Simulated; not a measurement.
# MnO3Y, LDA +U with spin-orbit coupling: a self-consistent calculation at fixed positions

Program: an electronic-structure code (development build), plane waves with its own PAW datasets. The cell is a known structure type with other elements put in, at an estimated volume. It was generated, and needn't be a real material.

## Input

Lengths are in Å, energies in eV and positions fractional. Keys for the starting density, mixing and convergence are left out.

```yaml
crystal:
  lattice:
    - [3.93112751, 0.0, 0.0]
    - [0.0, 3.93112751, 0.0]
    - [0.0, 0.0, 3.93112751]
  atoms:
    - { symbol: Mn, position: [0.0, 0.0, 0.0] }
    - { symbol: O, position: [0.5, 0.0, 0.0] }
    - { symbol: O, position: [0.0, 0.5, 0.0] }
    - { symbol: O, position: [0.0, 0.0, 0.5] }
    - { symbol: "Y", position: [0.5, 0.5, 0.5] }
kpoints:
  mp_grid: { grid: [5, 5, 5], shift: [0.5, 0.5, 0.5] }
magnetization:
  noncollinear: true
  spin_orbit: true
scf:
  occupations: { method: gaussian, width: 0.0274 }
hamiltonian:
  pseudopotentials: { kind: paw_fr }
  xc: lda
  hubbard:
    projectors: all-electron-ortho-atomic
    sites: [{ species: Mn, l: d, u_eff: 4.27 }]
basis:
  ecutwfc: 420
```

## Result

- Free energy: -9253.4966 eV per cell, -1850.6993 eV per atom (its zero depends on the PAW datasets)
- Energy extrapolated to zero smearing: -9253.4966 eV per cell
- Valence electrons: 44
- k-points at the start of the run: 10
- Spin: spinor wavefunctions, with every site's spin moment under 0.01 μB

Electrons near each atom are the smooth valence density's integral over a sphere (radii in Å: Mn 1.40, O 0.95, Y 1.40). The spheres may overlap, only waves up to 11 Å⁻¹ are summed, and the values aren't ionic charges.

| Atom | Electrons |
|---|---|
| Mn 1 | 15.38 |
| O 2 | 5.64 |
| O 3 | 5.64 |
| O 4 | 5.64 |
| Y 5 | 8.52 |

Eigenvalues of the Hubbard occupation matrices (spin and orbital together):

- Mn 1 3d: 0.12 0.12 0.27 0.27 0.27 0.27 0.99 0.99 0.99 0.99

Long-wave Fourier components of the smooth valence density, as the integral over the cell of the density times exp(-iG·r), in electrons:

| h k l | d, Å | Re | Im |
|---|---|---|---|
| 0 0 1 | 3.931 | 10.2 | 0.00 |
| 0 1 0 | 3.931 | 10.2 | 0.00 |
| 1 0 0 | 3.931 | 10.2 | 0.00 |
| 0 1 1 | 2.780 | 10.2 | 0.00 |
| 0 1 -1 | 2.780 | 10.2 | 0.00 |
| 1 0 1 | 2.780 | 10.2 | 0.00 |
| 1 0 -1 | 2.780 | 10.2 | 0.00 |
| 1 1 0 | 2.780 | 10.2 | 0.00 |
| 1 -1 0 | 2.780 | 10.2 | 0.00 |
| 1 1 1 | 2.270 | -5.69 | 0.00 |
| 1 1 -1 | 2.270 | -5.69 | 0.00 |
| 1 -1 1 | 2.270 | -5.69 | 0.00 |
| 1 -1 -1 | 2.270 | -5.69 | 0.00 |
| 0 0 2 | 1.966 | 18.7 | 0.00 |

A later search on this cell and these settings reached a lower state, so the state above isn't the ground state.
